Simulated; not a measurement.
# C4B4Tb2, r2SCAN: a self-consistent calculation at fixed positions

Program: an electronic-structure code (development build), plane waves with its own PAW datasets. The cell is a crystal's, with a point defect. It was generated, and needn't be a real material.

## Input

Lengths are in Å, energies in eV and positions fractional. Keys for the starting density, mixing and convergence are left out.

```yaml
crystal:
  lattice:
    - [5.177389, -0.046185, 0.015714]
    - [-0.046185, 5.165468, 0.045496]
    - [0.010531, 0.03049, 3.494997]
  atoms:
    - { symbol: C, position: [0.155041, 0.664442, 0.499266] }
    - { symbol: C, position: [0.340975, 0.157083, 0.496586] }
    - { symbol: C, position: [0.839687, 0.341481, 0.503658] }
    - { symbol: B, position: [0.663545, 0.834835, 0.505158] }
    - { symbol: B, position: [0.364121, 0.86475, 0.483869] }
    - { symbol: B, position: [0.141967, 0.362314, 0.501182] }
    - { symbol: B, position: [0.635719, 0.137526, 0.498416] }
    - { symbol: C, position: [0.86075, 0.638472, 0.505997] }
    - { symbol: Tb, position: [0.995629, 0.998906, 0.004165] }
    - { symbol: Tb, position: [0.499892, 0.499403, 0.005981] }
kpoints:
  mp_grid: { grid: [4, 4, 5], shift: [0.0, 0.0, 0.0] }
magnetization:
  spin_polarized: false
scf:
  occupations: { method: fermi_dirac, width: 0.0132 }
  lower_state_search: standard
hamiltonian:
  pseudopotentials: { kind: paw }
  xc: r2scan
total_charge: 1
basis:
  ecutwfc: 500
```

## Result

- Free energy: -21553.0162 eV per cell, -2155.3016 eV per atom (its zero depends on the PAW datasets)
- Energy extrapolated to zero smearing: -21553.0157 eV per cell
- Valence electrons: 65
- k-points at the start of the run: 42
- Spin: not polarised

Electrons near each atom are the smooth valence density's integral over a sphere (radii in Å: C 1.06, B 1.15, Tb 1.40). The spheres may overlap, only waves up to 11 Å⁻¹ are summed, and the values aren't ionic charges.

| Atom | Electrons |
|---|---|
| C 1 | 4.48 |
| C 2 | 4.51 |
| C 3 | 4.46 |
| B 4 | 4.11 |
| B 5 | 4.08 |
| B 6 | 4.02 |
| B 7 | 4.07 |
| C 8 | 4.49 |
| Tb 9 | 16.90 |
| Tb 10 | 16.90 |

Long-wave Fourier components of the smooth valence density, as its integral over the cell times exp(-iG·r), in electrons:

| h k l | d, Å | Re | Im |
|---|---|---|---|
| 1 0 0 | 5.177 | 1.13 | 0.43 |
| 0 1 0 | 5.164 | -1.06 | 0.10 |
| 1 -1 0 | 3.689 | 20.2 | -1.80 |
| 1 1 0 | 3.624 | 20.0 | 0.48 |
| 0 0 1 | 3.494 | 7.81 | -0.87 |
| 0 1 1 | 2.918 | 0.90 | -0.02 |
| 1 0 1 | 2.905 | -1.22 | 0.64 |
| 1 0 -1 | 2.888 | -0.66 | 0.01 |
| 0 1 -1 | 2.871 | 0.87 | 0.08 |
| 2 0 0 | 2.588 | 16.2 | 2.19 |
| 0 2 0 | 2.582 | 16.1 | -1.41 |
| 1 -1 -1 | 2.547 | 24.3 | 2.40 |
| 1 1 1 | 2.537 | 24.1 | -0.30 |
| 1 -1 1 | 2.527 | 24.0 | 1.29 |

This state isn't known to be the ground state.
